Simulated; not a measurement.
# Ta4Rh4, PBEsol: a self-consistent calculation at fixed positions

Program: an electronic-structure code (development build), plane waves with its own PAW datasets. The cell is a known structure type with other elements put in, then strained and with its atoms displaced. It was generated, and needn't be a real material.

## Input

Lengths are in Å, energies in eV and positions fractional. Keys for the starting density, mixing and convergence are left out.

```yaml
crystal:
  lattice:
    - [6.523528, -0.037251, 0.010647]
    - [-0.021468, 3.904858, -0.044247]
    - [0.008205, -0.059172, 5.049527]
  atoms:
    - { symbol: Ta, position: [0.182762, 0.297606, 0.123627] }
    - { symbol: Ta, position: [0.346115, 0.803677, 0.563787] }
    - { symbol: Ta, position: [0.695994, 0.231703, 0.365245] }
    - { symbol: Ta, position: [0.823595, 0.778167, 0.869412] }
    - { symbol: Rh, position: [0.01308, 0.284259, 0.645925] }
    - { symbol: Rh, position: [0.485109, 0.747101, 0.107747] }
    - { symbol: Rh, position: [0.543966, 0.262201, 0.890074] }
    - { symbol: Rh, position: [0.987605, 0.695992, 0.376641] }
kpoints:
  mp_grid: { grid: [3, 5, 4], shift: [0.0, 0.0, 0.0] }
magnetization:
  spin_polarized: false
scf:
  occupations: { method: fermi_dirac }
  lower_state_search: "off"
hamiltonian:
  pseudopotentials: { kind: paw }
  xc: pbesol
basis:
  ecutwfc: 420
```

## Result

- Free energy: -64579.0799 eV per cell, -8072.3850 eV per atom (its zero depends on the PAW datasets)
- Energy extrapolated to zero smearing: -64578.9796 eV per cell
- Valence electrons: 120
- k-points at the start of the run: 31
- Spin: not polarised

Electrons near each atom are the smooth valence density's integral over a sphere (radii in Å: Ta 1.40, Rh 1.40). The spheres may overlap, only waves up to 11 Å⁻¹ are summed, and the values aren't ionic charges.

| Atom | Electrons |
|---|---|
| Ta 1 | 11.34 |
| Ta 2 | 11.22 |
| Ta 3 | 11.33 |
| Ta 4 | 11.39 |
| Rh 5 | 17.12 |
| Rh 6 | 17.21 |
| Rh 7 | 17.09 |
| Rh 8 | 17.21 |

Long-wave Fourier components of the smooth valence density, as its integral over the cell times exp(-iG·r), in electrons:

| h k l | d, Å | Re | Im |
|---|---|---|---|
| 1 0 0 | 6.523 | 0.05 | 3.82 |
| 0 0 1 | 5.048 | 1.37 | -1.79 |
| 1 0 1 | 3.998 | -29.0 | 4.47 |
| 1 0 -1 | 3.987 | -21.3 | 0.57 |
| 0 1 0 | 3.904 | -5.42 | -0.61 |
| 1 -1 0 | 3.366 | -9.52 | 3.61 |
| 1 1 0 | 3.333 | -5.10 | -0.35 |
| 2 0 0 | 3.262 | 26.3 | -1.41 |
| 0 1 -1 | 3.123 | -12.7 | -5.18 |
| 0 1 1 | 3.054 | 12.7 | 0.64 |
| 1 -1 1 | 2.829 | 17.4 | 5.41 |
| 1 1 -1 | 2.805 | -8.62 | 3.39 |
| 1 -1 -1 | 2.773 | 16.4 | -0.97 |
| 1 1 1 | 2.759 | -3.40 | 3.37 |

This state isn't known to be the ground state.
